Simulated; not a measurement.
# C4Si4La2, r2SCAN: a self-consistent calculation at fixed positions

Program: an electronic-structure code (development build), plane waves with its own PAW datasets. The cell is a known structure type with other elements put in, then strained and with its atoms displaced. It was generated, and needn't be a real material.

## Input

Lengths are in Å, energies in eV and positions fractional. Keys for the starting density, mixing and convergence are left out.

```yaml
crystal:
  lattice:
    - [5.921475, 0.057934, 0.039988]
    - [0.057934, 5.940388, -0.014525]
    - [0.027982, -0.010164, 4.311963]
  atoms:
    - { symbol: C, position: [0.160159, 0.660756, 0.520781] }
    - { symbol: C, position: [0.355583, 0.167275, 0.488145] }
    - { symbol: C, position: [0.844377, 0.343966, 0.52336] }
    - { symbol: C, position: [0.648136, 0.831942, 0.508951] }
    - { symbol: Si, position: [0.360216, 0.865519, 0.496554] }
    - { symbol: Si, position: [0.143462, 0.360694, 0.493971] }
    - { symbol: Si, position: [0.623638, 0.12771, 0.486339] }
    - { symbol: Si, position: [0.85034, 0.649523, 0.500588] }
    - { symbol: La, position: [0.99009, 0.004024, 0.009365] }
    - { symbol: La, position: [0.495461, 0.507358, 0.981349] }
kpoints:
  mp_grid: { grid: [3, 3, 4], shift: [0.5, 0.5, 0.0] }
magnetization:
  spin_polarized: false
scf:
  occupations: { method: fermi_dirac }
  lower_state_search: "off"
hamiltonian:
  pseudopotentials: { kind: paw }
  xc: r2scan
basis:
  ecutwfc: 500
```

## Result

- Free energy: -16088.9254 eV per cell, -1608.8925 eV per atom (its zero depends on the PAW datasets)
- Energy extrapolated to zero smearing: -16088.8398 eV per cell
- Valence electrons: 54
- k-points at the start of the run: 19
- Spin: not polarised

Electrons near each atom are the smooth valence density's integral over a sphere (radii in Å: C 1.06, Si 1.40, La 1.40). The spheres may overlap, only waves up to 11 Å⁻¹ are summed, and the values aren't ionic charges.

| Atom | Electrons |
|---|---|
| C 1 | 4.25 |
| C 2 | 4.50 |
| C 3 | 4.15 |
| C 4 | 4.50 |
| Si 5 | 5.14 |
| Si 6 | 4.99 |
| Si 7 | 5.21 |
| Si 8 | 5.04 |
| La 9 | 8.29 |
| La 10 | 8.28 |

Long-wave Fourier components of the smooth valence density, as its integral over the cell times exp(-iG·r), in electrons:

| h k l | d, Å | Re | Im |
|---|---|---|---|
| 0 1 0 | 5.939 | 0.02 | 0.43 |
| 1 0 0 | 5.920 | -0.86 | 0.15 |
| 0 0 1 | 4.312 | -8.11 | 0.86 |
| 1 1 0 | 4.235 | 4.93 | 0.19 |
| 1 -1 0 | 4.153 | 5.35 | 0.91 |
| 1 0 1 | 3.508 | 0.40 | -0.12 |
| 0 1 -1 | 3.498 | 0.54 | 1.40 |
| 0 1 1 | 3.481 | -0.38 | -1.53 |
| 1 0 -1 | 3.463 | 0.90 | 0.60 |
| 1 1 1 | 3.030 | 13.3 | 0.64 |
| 1 1 -1 | 3.012 | 12.7 | -0.56 |
| 1 -1 1 | 3.010 | 12.2 | 0.38 |
| 1 -1 -1 | 2.972 | 12.4 | 1.01 |
| 0 2 0 | 2.970 | 2.50 | -0.51 |

This state isn't known to be the ground state.
